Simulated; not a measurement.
# TeY, a composed functional: a self-consistent calculation at fixed positions

Program: an electronic-structure code (development build), plane waves with its own PAW datasets. The cell is a known structure type with other elements put in, then strained and with its atoms displaced. It was generated, and needn't be a real material.

## Input

Lengths are in Å, energies in eV and positions fractional. Keys for the starting density, mixing and convergence are left out.

```yaml
crystal:
  lattice:
    - [-0.016278, 3.135196, 3.129457]
    - [3.141798, -0.019649, 3.132828]
    - [3.120802, 3.117571, 0.001347]
  atoms:
    - { symbol: Te, position: [0.975656, 0.004377, 0.014411] }
    - { symbol: "Y", position: [0.482838, 0.490227, 0.507857] }
kpoints:
  mp_grid: { grid: [5, 5, 5], shift: [0.5, 0.0, 0.5] }
magnetization:
  spin_polarized: false
scf:
  occupations: { method: fermi_dirac }
  lower_state_search: "off"
hamiltonian:
  pseudopotentials: { kind: paw }
  xc: { exchange: rpw86, correlation: lyp }
basis:
  ecutwfc: 420
```

## Result

- Free energy: -10915.8316 eV per cell, -5457.9158 eV per atom (its zero depends on the PAW datasets)
- Energy extrapolated to zero smearing: -10915.8049 eV per cell
- Valence electrons: 27
- k-points at the start of the run: 63
- Spin: not polarised

Electrons near each atom are the smooth valence density's integral over a sphere (radii in Å: Te 1.40, Y 1.40). The spheres may overlap, only waves up to 11 Å⁻¹ are summed, and the values aren't ionic charges.

| Atom | Electrons |
|---|---|
| Te 1 | 14.31 |
| Y 2 | 8.87 |

Long-wave Fourier components of the smooth valence density, as its integral over the cell times exp(-iG·r), in electrons:

| h k l | d, Å | Re | Im |
|---|---|---|---|
| 0 1 0 | 3.637 | 4.63 | -0.70 |
| 1 0 0 | 3.632 | 4.53 | 0.99 |
| 1 1 1 | 3.607 | 4.65 | -0.38 |
| 0 0 1 | 3.605 | 4.58 | -0.68 |
| 0 1 1 | 3.139 | 15.2 | -1.08 |
| 1 0 1 | 3.136 | 15.3 | 0.93 |
| 1 1 0 | 3.131 | 15.1 | 2.15 |
| 1 -1 0 | 2.232 | 10.2 | 1.40 |
| 1 2 1 | 2.218 | 10.2 | 0.67 |
| 0 1 -1 | 2.216 | 10.2 | 0.81 |
| 1 0 -1 | 2.215 | 10.0 | 2.18 |
| 2 1 1 | 2.215 | 10.0 | 2.05 |
| 1 1 2 | 2.206 | 10.2 | -0.14 |
| 0 2 1 | 1.899 | 2.89 | -0.98 |

This state isn't known to be the ground state.
